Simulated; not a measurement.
# NaScSe2, PBEsol: a self-consistent calculation at fixed positions

Program: an electronic-structure code (development build), plane waves with its own PAW datasets. The cell matches entry 7062019 of the Crystallography Open Database, at 0.976 times its volume per atom.

## Input

Lengths are in Å, energies in eV and positions fractional. Keys for the starting density, mixing and convergence are left out.

```yaml
crystal:
  lattice:
    - [1.943809, 3.366776, 0.0]
    - [-1.943809, 3.366776, 0.0]
    - [0.0, -2.244514, 6.847221]
  atoms:
    - { symbol: Na, position: [0.0, 0.0, 0.0] }
    - { symbol: Sc, position: [0.5, 0.5, 0.5] }
    - { symbol: Se, position: [0.23958, 0.23958, 0.71874] }
    - { symbol: Se, position: [0.76042, 0.76042, 0.28126] }
kpoints:
  mp_grid: { grid: [5, 5, 3], shift: [0.0, 0.0, 0.5] }
magnetization:
  spin_polarized: false
scf:
  occupations: { method: fermi_dirac }
  lower_state_search: "off"
hamiltonian:
  pseudopotentials: { kind: paw }
  xc: pbesol
basis:
  ecutwfc: 420
```

## Result

- Free energy: -14442.0167 eV per cell, -3610.5042 eV per atom (its zero depends on the PAW datasets)
- Energy extrapolated to zero smearing: -14442.0164 eV per cell
- Valence electrons: 52
- k-points at the start of the run: 24
- Spin: not polarised

Electrons near each atom are the smooth valence density's integral over a sphere (radii in Å: Na 1.40, Sc 1.40, Se 1.40). The spheres may overlap, only waves up to 11 Å⁻¹ are summed, and the values aren't ionic charges.

| Atom | Electrons |
|---|---|
| Na 1 | 8.25 |
| Sc 2 | 9.56 |
| Se 3 | 15.15 |
| Se 4 | 15.15 |

Long-wave Fourier components of the smooth valence density, as its integral over the cell times exp(-iG·r), in electrons:

| h k l | d, Å | Re | Im |
|---|---|---|---|
| 0 0 1 | 6.847 | -7.07 | 0.00 |
| 0 0 2 | 3.424 | -7.97 | 0.00 |
| 0 1 0 | 3.322 | 1.66 | 0.00 |
| 1 1 -1 | 3.322 | 1.66 | 0.00 |
| 1 0 0 | 3.322 | 1.66 | 0.00 |
| 0 1 -1 | 3.199 | -9.18 | 0.00 |
| 1 1 0 | 3.199 | -9.18 | 0.00 |
| 1 0 -1 | 3.199 | -9.18 | 0.00 |
| 0 1 1 | 2.816 | 32.6 | 0.00 |
| 1 0 1 | 2.816 | 32.6 | 0.00 |
| 1 1 -2 | 2.816 | 32.6 | 0.00 |
| 0 1 -2 | 2.604 | 7.09 | 0.00 |
| 1 1 1 | 2.604 | 7.09 | 0.00 |
| 1 0 -2 | 2.604 | 7.09 | 0.00 |

This state isn't known to be the ground state.
